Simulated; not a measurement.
# Cl8Pa2, r2SCAN: a self-consistent calculation at fixed positions

Program: an electronic-structure code (development build), plane waves with its own PAW datasets. The cell is strained, with displaced atoms. It was generated, and needn't be a real material.

## Input

Lengths are in Å, energies in eV and positions fractional. Keys for the starting density, mixing and convergence are left out.

```yaml
crystal:
  lattice:
    - [-4.40225, 4.35232, 3.846611]
    - [4.351822, -4.368408, 3.808157]
    - [4.378764, 4.344922, -3.864625]
  atoms:
    - { symbol: Cl, position: [0.336481, 0.779164, 0.551965] }
    - { symbol: Cl, position: [0.804791, 0.732942, 0.459601] }
    - { symbol: Cl, position: [0.735353, 0.801058, 0.945144] }
    - { symbol: Cl, position: [0.796433, 0.357307, 0.072753] }
    - { symbol: Cl, position: [0.67925, 0.216073, 0.471535] }
    - { symbol: Cl, position: [0.192069, 0.649733, 0.956836] }
    - { symbol: Cl, position: [0.263267, 0.212192, 0.050017] }
    - { symbol: Cl, position: [0.201336, 0.228577, 0.547569] }
    - { symbol: Pa, position: [0.125819, 0.828023, 0.230103] }
    - { symbol: Pa, position: [0.893734, 0.148261, 0.764838] }
kpoints:
  mp_grid: { grid: [3, 3, 3], shift: [0.5, 0.0, 0.5] }
magnetization:
  spin_polarized: false
scf:
  occupations: { method: fermi_dirac, width: 0.0543 }
  lower_state_search: "off"
hamiltonian:
  pseudopotentials: { kind: paw }
  xc: r2scan
basis:
  ecutwfc: 500
```

## Result

- Free energy: -36003.2139 eV per cell, -3600.3214 eV per atom (its zero depends on the PAW datasets)
- Energy extrapolated to zero smearing: -36003.1225 eV per cell
- Valence electrons: 82
- k-points at the start of the run: 14
- Spin: not polarised

Electrons near each atom are the smooth valence density's integral over a sphere (radii in Å: Cl 1.28, Pa 1.40). The spheres may overlap, only waves up to 11 Å⁻¹ are summed, and the values aren't ionic charges.

| Atom | Electrons |
|---|---|
| Cl 1 | 6.24 |
| Cl 2 | 6.20 |
| Cl 3 | 6.19 |
| Cl 4 | 6.24 |
| Cl 5 | 6.25 |
| Cl 6 | 6.39 |
| Cl 7 | 6.23 |
| Cl 8 | 6.21 |
| Pa 9 | 9.63 |
| Pa 10 | 9.52 |

Long-wave Fourier components of the smooth valence density, as its integral over the cell times exp(-iG·r), in electrons:

| h k l | d, Å | Re | Im |
|---|---|---|---|
| 1 -1 0 | 6.178 | -3.16 | -0.59 |
| 0 0 1 | 6.145 | 1.32 | 0.28 |
| 1 0 -1 | 5.793 | 12.3 | -0.97 |
| 0 1 -1 | 5.758 | -13.7 | -1.97 |
| 1 0 0 | 5.734 | 14.7 | -0.43 |
| 0 1 0 | 5.718 | 8.42 | 0.83 |
| 1 -1 -1 | 4.365 | 18.1 | -2.05 |
| 1 -1 1 | 4.348 | -18.3 | 3.12 |
| 1 1 -1 | 3.827 | -3.70 | 1.83 |
| 2 -1 -1 | 3.496 | -3.03 | 0.21 |
| 1 0 -2 | 3.489 | 1.22 | -0.01 |
| 2 -1 0 | 3.478 | -1.91 | 0.15 |
| 0 1 -2 | 3.477 | 1.13 | -0.41 |
| 1 -2 1 | 3.473 | 3.71 | 2.21 |

This state isn't known to be the ground state.
